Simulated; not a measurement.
# Cu2F4, r2SCAN with spin-orbit coupling: a self-consistent calculation at fixed positions

Program: an electronic-structure code (development build), plane waves with its own PAW datasets. The cell is a known structure type with other elements put in, at an estimated volume. It was generated, and needn't be a real material.

## Input

Lengths are in Å, energies in eV and positions fractional. Keys for the starting density, mixing and convergence are left out.

```yaml
crystal:
  lattice:
    - [4.577742, 0.0, 0.0]
    - [0.0, 4.577742, 0.0]
    - [0.0, 0.0, 3.049168]
  atoms:
    - { symbol: Cu, position: [0.0, 0.0, 0.0], spin: 1, spin_axis: [-0.60092, -0.79152, 0.11132] }
    - { symbol: Cu, position: [0.5, 0.5, 0.5], spin: 1, spin_axis: [-0.60092, -0.79152, 0.11132] }
    - { symbol: F, position: [0.3024, 0.3024, 0.0] }
    - { symbol: F, position: [0.1976, 0.8024, 0.5] }
    - { symbol: F, position: [0.6976, 0.6976, 0.0] }
    - { symbol: F, position: [0.8024, 0.1976, 0.5] }
kpoints:
  mp_grid: { grid: [4, 4, 6], shift: [0.0, 0.0, 0.0] }
magnetization:
  noncollinear: true
  spin_orbit: true
scf:
  occupations: { method: gaussian, width: 0.1887 }
hamiltonian:
  pseudopotentials: { kind: paw_fr }
  xc: r2scan
basis:
  ecutwfc: 500
```

## Result

- Free energy: -16496.9641 eV per cell, -2749.4940 eV per atom (its zero depends on the PAW datasets)
- Energy extrapolated to zero smearing: -16496.9386 eV per cell
- Valence electrons: 66
- k-points at the start of the run: 52
- Spin: spinor wavefunctions
- Total spin moment of the cell: about (-1.2, -1.6, 0.2) μB

Electrons near each atom are the smooth valence density's integral over a sphere (radii in Å: Cu 1.40, F 0.96). The spheres may overlap, only waves up to 11 Å⁻¹ are summed, and the values aren't ionic charges. The spin moments are the program's own, under a smooth weight round each atom that overlaps its neighbours', so an atom can show some of a neighbour's spin and they needn't add up to the total.

| Atom | Electrons | Spin moment (x, y, z), μB |
|---|---|---|
| Cu 1 | 18.93 | -0.47, -0.62, 0.09 |
| Cu 2 | 18.93 | -0.47, -0.62, 0.09 |
| F 3 | 6.76 | -0.11, -0.15, 0.02 |
| F 4 | 6.76 | -0.11, -0.15, 0.02 |
| F 5 | 6.76 | -0.11, -0.15, 0.02 |
| F 6 | 6.76 | -0.11, -0.15, 0.02 |

Long-wave Fourier components of the smooth valence density, as its integral over the cell times exp(-iG·r), in electrons:

| h k l | d, Å | Re | Im |
|---|---|---|---|
| 1 1 0 | 3.237 | 32.0 | 0.00 |
| 1 -1 0 | 3.237 | 32.0 | 0.00 |
| 0 1 1 | 2.538 | 20.2 | 0.00 |
| 0 1 -1 | 2.538 | 20.2 | 0.00 |
| 1 0 1 | 2.538 | 20.2 | 0.00 |
| 1 0 -1 | 2.538 | 20.2 | 0.00 |
| 0 2 0 | 2.289 | 10.7 | 0.00 |
| 2 0 0 | 2.289 | 10.7 | 0.00 |
| 1 1 1 | 2.220 | -15.9 | 0.00 |
| 1 1 -1 | 2.220 | -15.9 | 0.00 |
| 1 -1 1 | 2.220 | 15.9 | 0.00 |
| 1 -1 -1 | 2.220 | 15.9 | 0.00 |
| 1 2 0 | 2.047 | 9.55 | 0.00 |
| 1 -2 0 | 2.047 | -9.55 | 0.00 |

This state isn't known to be the ground state.
